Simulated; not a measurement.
# U4, PBE: a self-consistent calculation at fixed positions

Program: an electronic-structure code (development build), plane waves with its own PAW datasets. The cell matches entry 4124713 of the Crystallography Open Database, at 1.047 times its volume per atom.

## Input

Lengths are in Å, energies in eV and positions fractional. Keys for the starting density, mixing and convergence are left out.

```yaml
crystal:
  lattice:
    - [1.44820604, 2.97816565, -5.02200483]
    - [1.44820604, -2.97816565, 0.0]
    - [1.44820604, 2.97816565, 5.02200483]
  atoms:
    - { symbol: U, position: [0.4275, 0.895, 0.6775] }
    - { symbol: U, position: [0.9275, 0.895, 0.1775] }
    - { symbol: U, position: [0.0725, 0.105, 0.8225] }
    - { symbol: U, position: [0.5725, 0.105, 0.3225] }
kpoints:
  mp_grid: { grid: [4, 7, 4], shift: [0.0, 0.0, 0.0] }
magnetization:
  spin_polarized: true
scf:
  occupations: { method: methfessel_paxton, width: 0.0506 }
hamiltonian:
  pseudopotentials: { kind: paw }
  xc: pbe
basis:
  ecutwfc: 420
```

## Result

- Free energy: -56361.8660 eV per cell, -14090.4665 eV per atom (its zero depends on the PAW datasets)
- Energy extrapolated to zero smearing: -56361.8660 eV per cell
- Valence electrons: 56
- k-points at the start of the run: 37
- Spin: collinear, with every site's spin moment under 0.01 μB

Electrons near each atom are the smooth valence density's integral over a sphere (radii in Å: U 1.40). The spheres may overlap, only waves up to 11 Å⁻¹ are summed, and the values aren't ionic charges.

| Atom | Electrons |
|---|---|
| U 1 | 11.44 |
| U 2 | 11.44 |
| U 3 | 11.44 |
| U 4 | 11.44 |

Long-wave Fourier components of the smooth valence density, as the integral over the cell of the density times exp(-iG·r), in electrons:

| h k l | d, Å | Re | Im |
|---|---|---|---|
| 1 -1 1 | 2.978 | 5.44 | 0.00 |
| 0 1 0 | 2.605 | 13.2 | 0.00 |
| 1 0 1 | 2.605 | 13.2 | 0.00 |
| 0 1 -2 | 2.562 | -15.3 | 0.00 |
| 2 -1 0 | 2.562 | 15.3 | 0.00 |
| 2 0 -2 | 2.511 | -15.0 | 0.00 |
| 0 0 2 | 2.312 | -7.39 | 0.00 |
| 1 -1 -1 | 2.312 | 7.40 | 0.00 |
| 2 0 0 | 2.312 | 7.39 | 0.00 |
| 1 1 -1 | 2.312 | -7.40 | 0.00 |
| 1 1 -3 | 1.920 | -1.51 | 0.00 |
| 3 -1 -1 | 1.920 | -1.51 | 0.00 |
| 1 0 -3 | 1.808 | -3.76 | 0.00 |
| 2 1 -2 | 1.808 | -3.77 | 0.00 |

This state isn't known to be the ground state. An open f shell has many self-consistent states, and a run often ends in a higher one.
